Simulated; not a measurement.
# CrNaS2, PBE with spin-orbit coupling: a self-consistent calculation at fixed positions

Program: an electronic-structure code (development build), plane waves with its own PAW datasets. The cell matches entry 1527169 of the Crystallography Open Database, at 1.032 times its volume per atom.

## Input

Lengths are in Å, energies in eV and positions fractional. Keys for the starting density, mixing and convergence are left out.

```yaml
crystal:
  lattice:
    - [0.0, -1.847068, 3.054953]
    - [0.917946, -3.449898, 0.0]
    - [6.941812, 0.0, 0.0]
  atoms:
    - { symbol: Cr, position: [0.0, 0.0, 0.0], spin: 3, spin_axis: [0.0, -0.5174, 0.85575] }
    - { symbol: Na, position: [0.5, 0.0, 0.5] }
    - { symbol: S, position: [0.264, 0.472, 0.792] }
    - { symbol: S, position: [0.736, 0.528, 0.208] }
kpoints:
  mp_grid: { grid: [6, 6, 3], shift: [0.0, 0.5, 0.5] }
magnetization:
  noncollinear: true
  spin_orbit: true
scf:
  occupations: { method: fermi_dirac }
hamiltonian:
  pseudopotentials: { kind: paw_fr }
  xc: pbe
basis:
  ecutwfc: 420
```

## Result

- Free energy: -6672.1994 eV per cell, -1668.0499 eV per atom (its zero depends on the PAW datasets)
- Energy extrapolated to zero smearing: -6672.1989 eV per cell
- Valence electrons: 35
- k-points at the start of the run: 54
- Spin: spinor wavefunctions
- Total spin moment of the cell: about (0.0, -1.6, 2.6) μB

Electrons near each atom are the smooth valence density's integral over a sphere (radii in Å: Cr 1.40, Na 1.40, S 1.32). The spheres may overlap, only waves up to 11 Å⁻¹ are summed, and the values aren't ionic charges. The spin moments are the program's own, under a smooth weight round each atom that overlaps its neighbours', so an atom can show some of a neighbour's spin and they needn't add up to the total.

| Atom | Electrons | Spin moment (x, y, z), μB |
|---|---|---|
| Cr 1 | 13.19 | 0.00, -1.39, 2.31 |
| Na 2 | 8.32 | 0.00, 0.00, 0.00 |
| S 3 | 5.39 | 0.00, 0.00, 0.00 |
| S 4 | 5.39 | 0.00, 0.00, 0.00 |

Long-wave Fourier components of the smooth valence density, as its integral over the cell times exp(-iG·r), in electrons:

| h k l | d, Å | Re | Im |
|---|---|---|---|
| 0 0 1 | 6.629 | 7.10 | 0.00 |
| 0 0 2 | 3.314 | 11.4 | 0.00 |
| 0 1 1 | 3.055 | 2.26 | 0.00 |
| 1 0 0 | 3.055 | 2.26 | 0.00 |
| 1 1 0 | 3.055 | 2.26 | 0.00 |
| 0 1 0 | 2.952 | 10.7 | 0.00 |
| 1 0 -1 | 2.952 | 10.7 | 0.00 |
| 1 1 1 | 2.952 | 10.7 | 0.00 |
| 0 1 2 | 2.625 | 18.5 | 0.00 |
| 1 0 1 | 2.625 | 18.5 | 0.00 |
| 1 1 -1 | 2.625 | 18.5 | 0.00 |
| 0 1 -1 | 2.441 | 0.55 | 0.00 |
| 1 0 -2 | 2.441 | 0.55 | 0.00 |
| 1 1 2 | 2.441 | 0.55 | 0.00 |

This state isn't known to be the ground state.
